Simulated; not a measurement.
# Ti2Na2S4, r2SCAN: a self-consistent calculation at fixed positions

Program: an electronic-structure code (development build), plane waves with its own PAW datasets. The cell matches entry 1538532 of the Crystallography Open Database, at 0.997 times its volume per atom.

## Input

Lengths are in Å, energies in eV and positions fractional. Keys for the starting density, mixing and convergence are left out.

```yaml
crystal:
  lattice:
    - [1.73288649, -1.00048844, 13.70723707]
    - [-1.73288649, 1.00047845, 6.85361854]
    - [1.73288649, 3.00144533, 0.0]
  atoms:
    - { symbol: Ti, position: [0.0, 0.0, 0.0] }
    - { symbol: Ti, position: [0.5, 0.0, 0.5] }
    - { symbol: Na, position: [0.0, 0.5, 0.5] }
    - { symbol: Na, position: [0.5, 0.5, 0.0] }
    - { symbol: S, position: [0.274, 0.274, 0.0] }
    - { symbol: S, position: [0.774, 0.274, 0.5] }
    - { symbol: S, position: [0.226, 0.726, 0.5] }
    - { symbol: S, position: [0.726, 0.726, 0.0] }
kpoints:
  mp_grid: { grid: [3, 6, 5], shift: [0.5, 0.5, 0.5] }
magnetization:
  spin_polarized: true
scf:
  occupations: { method: fermi_dirac }
hamiltonian:
  pseudopotentials: { kind: paw }
  xc: r2scan
basis:
  ecutwfc: 500
```

## Result

- Free energy: -11620.4008 eV per cell, -1452.5501 eV per atom (its zero depends on the PAW datasets)
- Energy extrapolated to zero smearing: -11620.3466 eV per cell
- Valence electrons: 66
- k-points at the start of the run: 27
- Spin: collinear
- Total spin moment of the cell: about 1.9 μB

Electrons near each atom are the smooth valence density's integral over a sphere (radii in Å: Ti 1.40, Na 1.40, S 1.32). The spheres may overlap, only waves up to 11 Å⁻¹ are summed, and the values aren't ionic charges. The spin moments are the program's own, from other spheres that don't overlap.

| Atom | Electrons | Spin moment, μB |
|---|---|---|
| Ti 1 | 11.43 | 0.62 |
| Ti 2 | 11.43 | 0.62 |
| Na 3 | 8.24 | 0.01 |
| Na 4 | 8.24 | 0.01 |
| S 5 | 5.63 | 0.00 |
| S 6 | 5.63 | 0.00 |
| S 7 | 5.63 | 0.00 |
| S 8 | 5.63 | 0.00 |

Long-wave Fourier components of the smooth valence density, as its integral over the cell times exp(-iG·r), in electrons:

| h k l | d, Å | Re | Im |
|---|---|---|---|
| 2 1 0 | 6.854 | 13.9 | 0.00 |
| 4 2 0 | 3.427 | 21.6 | 0.00 |
| 0 1 0 | 2.970 | -0.35 | 0.00 |
| 1 0 1 | 2.970 | -0.35 | 0.00 |
| 1 0 -1 | 2.970 | -0.35 | 0.00 |
| 2 0 0 | 2.881 | 17.6 | 0.00 |
| 1 1 1 | 2.881 | 17.6 | 0.00 |
| 1 1 -1 | 2.881 | 17.6 | 0.00 |
| 2 2 0 | 2.592 | 31.9 | 0.00 |
| 3 1 1 | 2.592 | 31.9 | 0.00 |
| 3 1 -1 | 2.592 | 31.9 | 0.00 |
| 4 1 0 | 2.424 | -4.63 | 0.00 |
| 3 2 1 | 2.424 | -4.63 | 0.00 |
| 3 2 -1 | 2.424 | -4.63 | 0.00 |

This state isn't known to be the ground state.
